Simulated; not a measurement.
# BaAg2Hf2, r2SCAN: a self-consistent calculation at fixed positions

Program: an electronic-structure code (development build), plane waves with its own PAW datasets. The cell is a known structure type with other elements put in, then strained and with its atoms displaced. It was generated, and needn't be a real material.

## Input

Lengths are in Å, energies in eV and positions fractional. Keys for the starting density, mixing and convergence are left out.

```yaml
crystal:
  lattice:
    - [-0.014581, 4.670589, -0.032563]
    - [4.673276, -0.014581, -0.028662]
    - [2.363164, 2.366422, -5.387693]
  atoms:
    - { symbol: Ba, position: [0.010312, 0.022985, 0.989976] }
    - { symbol: Ag, position: [0.727609, 0.249728, 0.519156] }
    - { symbol: Ag, position: [0.268697, 0.755947, 0.475286] }
    - { symbol: Hf, position: [0.338961, 0.378204, 0.251932] }
    - { symbol: Hf, position: [0.627687, 0.621263, 0.739754] }
kpoints:
  mp_grid: { grid: [4, 4, 4], shift: [0.5, 0.5, 0.0] }
magnetization:
  spin_polarized: false
scf:
  occupations: { method: fermi_dirac }
  lower_state_search: "off"
hamiltonian:
  pseudopotentials: { kind: paw }
  xc: r2scan
basis:
  ecutwfc: 500
```

## Result

- Free energy: -52634.9870 eV per cell, -10526.9974 eV per atom (its zero depends on the PAW datasets)
- Energy extrapolated to zero smearing: -52634.9029 eV per cell
- Valence electrons: 100
- k-points at the start of the run: 32
- Spin: not polarised

Electrons near each atom are the smooth valence density's integral over a sphere (radii in Å: Ba 1.40, Ag 1.40, Hf 1.40). The spheres may overlap, only waves up to 11 Å⁻¹ are summed, and the values aren't ionic charges.

| Atom | Electrons |
|---|---|
| Ba 1 | 7.46 |
| Ag 2 | 18.42 |
| Ag 3 | 18.40 |
| Hf 4 | 24.10 |
| Hf 5 | 24.11 |

Long-wave Fourier components of the smooth valence density, as its integral over the cell times exp(-iG·r), in electrons:

| h k l | d, Å | Re | Im |
|---|---|---|---|
| 0 0 1 | 5.356 | -27.5 | -0.18 |
| 1 0 1 | 4.303 | -26.3 | -4.19 |
| 0 1 1 | 4.303 | -18.5 | -1.24 |
| 0 1 0 | 4.264 | -24.0 | -0.85 |
| 1 0 0 | 4.259 | -23.9 | -3.09 |
| 1 -1 0 | 3.314 | 13.6 | 3.30 |
| 1 1 1 | 3.293 | 13.5 | 4.02 |
| 1 0 2 | 2.856 | 28.9 | 3.87 |
| 0 1 2 | 2.855 | 22.7 | 1.22 |
| 1 1 2 | 2.829 | 27.6 | 0.58 |
| 0 1 -1 | 2.820 | 23.0 | -1.07 |
| 1 -1 1 | 2.820 | 30.4 | 2.00 |
| 1 0 -1 | 2.817 | 36.0 | 1.68 |
| 1 -1 -1 | 2.817 | 20.3 | -0.13 |

This state isn't known to be the ground state.
